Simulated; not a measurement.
# Cl8Pa2, r2SCAN: a self-consistent calculation at fixed positions

Program: an electronic-structure code (development build), plane waves with its own PAW datasets. The cell is a known structure type with other elements put in, then strained and with its atoms displaced. It was generated, and needn't be a real material.

## Input

Lengths are in Å, energies in eV and positions fractional. Keys for the starting density, mixing and convergence are left out.

```yaml
crystal:
  lattice:
    - [-4.247559, 4.243288, 3.890819]
    - [4.073634, -4.198289, 3.64804]
    - [4.33102, 4.281749, -3.840917]
  atoms:
    - { symbol: Cl, position: [0.346386, 0.814718, 0.543842] }
    - { symbol: Cl, position: [0.776375, 0.722458, 0.436014] }
    - { symbol: Cl, position: [0.790761, 0.835592, 0.98181] }
    - { symbol: Cl, position: [0.809381, 0.359755, 0.069004] }
    - { symbol: Cl, position: [0.641391, 0.19959, 0.456662] }
    - { symbol: Cl, position: [0.190404, 0.671364, 0.954805] }
    - { symbol: Cl, position: [0.27478, 0.199773, 0.077715] }
    - { symbol: Cl, position: [0.212498, 0.268098, 0.589774] }
    - { symbol: Pa, position: [0.096635, 0.850956, 0.245849] }
    - { symbol: Pa, position: [0.858396, 0.103766, 0.746799] }
kpoints:
  mp_grid: { grid: [3, 4, 3], shift: [0.5, 0.0, 0.5] }
magnetization:
  spin_polarized: false
scf:
  occupations: { method: fermi_dirac }
  lower_state_search: "off"
hamiltonian:
  pseudopotentials: { kind: paw }
  xc: r2scan
basis:
  ecutwfc: 500
```

## Result

- Free energy: -36003.5846 eV per cell, -3600.3585 eV per atom (its zero depends on the PAW datasets)
- Energy extrapolated to zero smearing: -36003.3467 eV per cell
- Valence electrons: 82
- k-points at the start of the run: 19
- Spin: not polarised

Electrons near each atom are the smooth valence density's integral over a sphere (radii in Å: Cl 1.28, Pa 1.40). The spheres may overlap, only waves up to 11 Å⁻¹ are summed, and the values aren't ionic charges.

| Atom | Electrons |
|---|---|
| Cl 1 | 6.33 |
| Cl 2 | 6.28 |
| Cl 3 | 6.41 |
| Cl 4 | 6.30 |
| Cl 5 | 6.26 |
| Cl 6 | 6.29 |
| Cl 7 | 6.23 |
| Cl 8 | 6.23 |
| Pa 9 | 9.76 |
| Pa 10 | 9.58 |

Long-wave Fourier components of the smooth valence density, as its integral over the cell times exp(-iG·r), in electrons:

| h k l | d, Å | Re | Im |
|---|---|---|---|
| 0 0 1 | 6.043 | 0.33 | -2.12 |
| 1 -1 0 | 5.922 | -0.19 | -3.12 |
| 1 0 -1 | 5.740 | 13.6 | 0.65 |
| 1 0 0 | 5.680 | 13.5 | 1.45 |
| 0 1 -1 | 5.609 | -12.8 | -1.23 |
| 0 1 0 | 5.483 | 13.3 | 1.54 |
| 1 -1 1 | 4.262 | -18.3 | -1.39 |
| 1 -1 -1 | 4.198 | 19.1 | -0.73 |
| 1 1 -1 | 3.766 | 1.46 | 1.63 |
| 1 0 -2 | 3.441 | 0.60 | 1.13 |
| 0 1 -2 | 3.429 | 4.25 | 2.34 |
| 2 -1 0 | 3.415 | -0.47 | 0.46 |
| 2 -1 -1 | 3.411 | -2.03 | -0.19 |
| 1 0 1 | 3.402 | 4.75 | -0.88 |

This state isn't known to be the ground state.
